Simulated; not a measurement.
# K2GaF6, r2SCAN: a self-consistent calculation at fixed positions

Program: an electronic-structure code (development build), plane waves with its own PAW datasets. The cell is a crystal's, with a point defect. It was generated, and needn't be a real material.

## Input

Lengths are in Å, energies in eV and positions fractional. Keys for the starting density, mixing and convergence are left out.

```yaml
crystal:
  lattice:
    - [0.052791, 4.346954, 4.363564]
    - [4.384935, 0.035052, 4.381303]
    - [4.399554, 4.379311, 0.020434]
  atoms:
    - { symbol: K, position: [0.256014, 0.245497, 0.251794] }
    - { symbol: K, position: [0.994348, 0.00973, 0.99948] }
    - { symbol: Ga, position: [0.500651, 0.510077, 0.492983] }
    - { symbol: F, position: [0.708143, 0.287541, 0.290613] }
    - { symbol: F, position: [0.292108, 0.7092, 0.288894] }
    - { symbol: F, position: [0.290044, 0.708958, 0.707827] }
    - { symbol: F, position: [0.70694, 0.2898, 0.706] }
    - { symbol: F, position: [0.302273, 0.283795, 0.700611] }
    - { symbol: F, position: [0.713018, 0.702822, 0.295279] }
kpoints:
  mp_grid: { grid: [4, 4, 4], shift: [0.5, 0.0, 0.0] }
magnetization:
  spin_polarized: false
scf:
  occupations: { method: fermi_dirac, width: 0.0403 }
  lower_state_search: "off"
hamiltonian:
  pseudopotentials: { kind: paw }
  xc: r2scan
basis:
  ecutwfc: 500
```

## Result

- Free energy: -11739.1508 eV per cell, -1304.3501 eV per atom (its zero depends on the PAW datasets)
- Energy extrapolated to zero smearing: -11739.1025 eV per cell
- Valence electrons: 73
- k-points at the start of the run: 32
- Spin: not polarised

Electrons near each atom are the smooth valence density's integral over a sphere (radii in Å: K 1.40, Ga 1.40, F 0.96). The spheres may overlap, only waves up to 11 Å⁻¹ are summed, and the values aren't ionic charges.

| Atom | Electrons |
|---|---|
| K 1 | 7.79 |
| K 2 | 7.89 |
| Ga 3 | 14.36 |
| F 4 | 6.70 |
| F 5 | 6.73 |
| F 6 | 6.72 |
| F 7 | 6.71 |
| F 8 | 6.69 |
| F 9 | 6.75 |

Long-wave Fourier components of the smooth valence density, as its integral over the cell times exp(-iG·r), in electrons:

| h k l | d, Å | Re | Im |
|---|---|---|---|
| 1 1 1 | 5.074 | -13.6 | 6.83 |
| 0 0 1 | 5.042 | -14.5 | -7.45 |
| 0 1 0 | 5.019 | -13.4 | -6.76 |
| 1 0 0 | 4.992 | -14.5 | -6.40 |
| 0 1 1 | 4.365 | 24.6 | 0.08 |
| 1 1 0 | 4.362 | 24.8 | -0.45 |
| 1 0 1 | 4.345 | 24.8 | 0.47 |
| 1 1 2 | 3.104 | 11.3 | -0.48 |
| 1 2 1 | 3.099 | 10.9 | -1.73 |
| 2 1 1 | 3.079 | 11.3 | -0.03 |
| 0 1 -1 | 3.078 | 11.3 | -1.21 |
| 1 0 -1 | 3.072 | 11.5 | 0.00 |
| 1 -1 0 | 3.056 | 10.9 | -0.24 |
| 1 2 2 | 2.649 | -1.74 | -4.44 |

This state isn't known to be the ground state.
